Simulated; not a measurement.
# CeIn5Co, PBE: a self-consistent calculation at fixed positions

Program: an electronic-structure code (development build), plane waves with its own PAW datasets. The cell is strained, with displaced atoms. It was generated, and needn't be a real material.

## Input

Lengths are in Å, energies in eV and positions fractional. Keys for the starting density, mixing and convergence are left out.

```yaml
crystal:
  lattice:
    - [4.657065, 0.001518, 0.000647]
    - [0.001518, 4.65732, -0.001534]
    - [0.001061, -0.002515, 7.636153]
  atoms:
    - { symbol: Ce, position: [0.025294, 0.04365, 0.981232] }
    - { symbol: In, position: [0.979151, 0.525829, 0.314943] }
    - { symbol: In, position: [0.495151, 0.014314, 0.301708] }
    - { symbol: In, position: [0.992798, 0.505992, 0.713306] }
    - { symbol: In, position: [0.497959, 0.971166, 0.688648] }
    - { symbol: Co, position: [0.03075, 0.965047, 0.506024] }
    - { symbol: In, position: [0.502662, 0.474916, 0.997134] }
kpoints:
  mp_grid: { grid: [4, 4, 3], shift: [0.5, 0.5, 0.0] }
magnetization:
  spin_polarized: false
scf:
  occupations: { method: fermi_dirac }
  lower_state_search: "off"
hamiltonian:
  pseudopotentials: { kind: paw }
  xc: pbe
basis:
  ecutwfc: 420
```

## Result

- Free energy: -39692.2131 eV per cell, -5670.3162 eV per atom (its zero depends on the PAW datasets)
- Energy extrapolated to zero smearing: -39692.0816 eV per cell
- Valence electrons: 94
- k-points at the start of the run: 24
- Spin: not polarised

Electrons near each atom are the smooth valence density's integral over a sphere (radii in Å: Ce 1.40, In 1.40, Co 1.39). The spheres may overlap, only waves up to 11 Å⁻¹ are summed, and the values aren't ionic charges.

| Atom | Electrons |
|---|---|
| Ce 1 | 9.42 |
| In 2 | 11.48 |
| In 3 | 11.47 |
| In 4 | 11.55 |
| In 5 | 11.53 |
| Co 6 | 16.57 |
| In 7 | 11.52 |

Long-wave Fourier components of the smooth valence density, as its integral over the cell times exp(-iG·r), in electrons:

| h k l | d, Å | Re | Im |
|---|---|---|---|
| 0 0 1 | 7.636 | -9.83 | 2.45 |
| 0 1 0 | 4.657 | 12.1 | 2.45 |
| 1 0 0 | 4.657 | 12.2 | -2.64 |
| 0 1 -1 | 3.977 | -16.2 | -7.69 |
| 1 0 1 | 3.977 | -15.3 | 3.34 |
| 1 0 -1 | 3.975 | -16.8 | -0.54 |
| 0 1 1 | 3.975 | -18.5 | -7.26 |
| 0 0 2 | 3.818 | 1.34 | 2.53 |
| 1 1 0 | 3.294 | -6.51 | -1.62 |
| 1 -1 0 | 3.292 | -6.82 | -8.76 |
| 1 1 -1 | 3.025 | 6.64 | -1.85 |
| 1 1 1 | 3.025 | 11.2 | 0.06 |
| 1 -1 1 | 3.024 | 6.90 | 5.79 |
| 1 -1 -1 | 3.022 | 13.5 | 4.54 |

This state isn't known to be the ground state.
